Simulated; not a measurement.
# NEr3In, PBE: a self-consistent calculation at fixed positions

Program: an electronic-structure code (development build), plane waves with its own PAW datasets. The cell matches entry 1533901 of the Crystallography Open Database, at 1.020 times its volume per atom.

## Input

Lengths are in Å, energies in eV and positions fractional. Keys for the starting density, mixing and convergence are left out.

```yaml
crystal:
  lattice:
    - [4.768207, 0.0, 0.0]
    - [0.0, 4.768207, 0.0]
    - [0.0, 0.0, 4.768207]
  atoms:
    - { symbol: "N", position: [0.5, 0.5, 0.5] }
    - { symbol: Er, position: [0.5, 0.5, 0.0] }
    - { symbol: Er, position: [0.0, 0.5, 0.5] }
    - { symbol: Er, position: [0.5, 0.0, 0.5] }
    - { symbol: In, position: [0.0, 0.0, 0.0] }
kpoints:
  mp_grid: { grid: [4, 4, 4], shift: [0.5, 0.5, 0.5] }
magnetization:
  spin_polarized: false
scf:
  occupations: { method: fermi_dirac }
  lower_state_search: "off"
hamiltonian:
  pseudopotentials: { kind: paw }
  xc: pbe
basis:
  ecutwfc: 420
```

## Result

- Free energy: -42244.3582 eV per cell, -8448.8716 eV per atom (its zero depends on the PAW datasets)
- Energy extrapolated to zero smearing: -42243.5508 eV per cell
- Valence electrons: 84
- k-points at the start of the run: 4
- Spin: not polarised

Electrons near each atom are the smooth valence density's integral over a sphere (radii in Å: N 1.02, Er 1.40, In 1.40). The spheres may overlap, only waves up to 11 Å⁻¹ are summed, and the values aren't ionic charges.

| Atom | Electrons |
|---|---|
| N 1 | 4.86 |
| Er 2 | 20.09 |
| Er 3 | 20.09 |
| Er 4 | 20.09 |
| In 5 | 11.57 |

Long-wave Fourier components of the smooth valence density, as its integral over the cell times exp(-iG·r), in electrons:

| h k l | d, Å | Re | Im |
|---|---|---|---|
| 0 0 1 | 4.768 | -12.3 | 0.00 |
| 0 1 0 | 4.768 | -12.3 | 0.00 |
| 1 0 0 | 4.768 | -12.3 | 0.00 |
| 0 1 1 | 3.372 | -3.41 | 0.00 |
| 0 1 -1 | 3.372 | -3.41 | 0.00 |
| 1 0 1 | 3.372 | -3.41 | 0.00 |
| 1 0 -1 | 3.372 | -3.41 | 0.00 |
| 1 1 0 | 3.372 | -3.41 | 0.00 |
| 1 -1 0 | 3.372 | -3.41 | 0.00 |
| 1 1 1 | 2.753 | 44.8 | 0.00 |
| 1 1 -1 | 2.753 | 44.8 | 0.00 |
| 1 -1 1 | 2.753 | 44.8 | 0.00 |
| 1 -1 -1 | 2.753 | 44.8 | 0.00 |
| 0 0 2 | 2.384 | 45.4 | 0.00 |

This state isn't known to be the ground state.
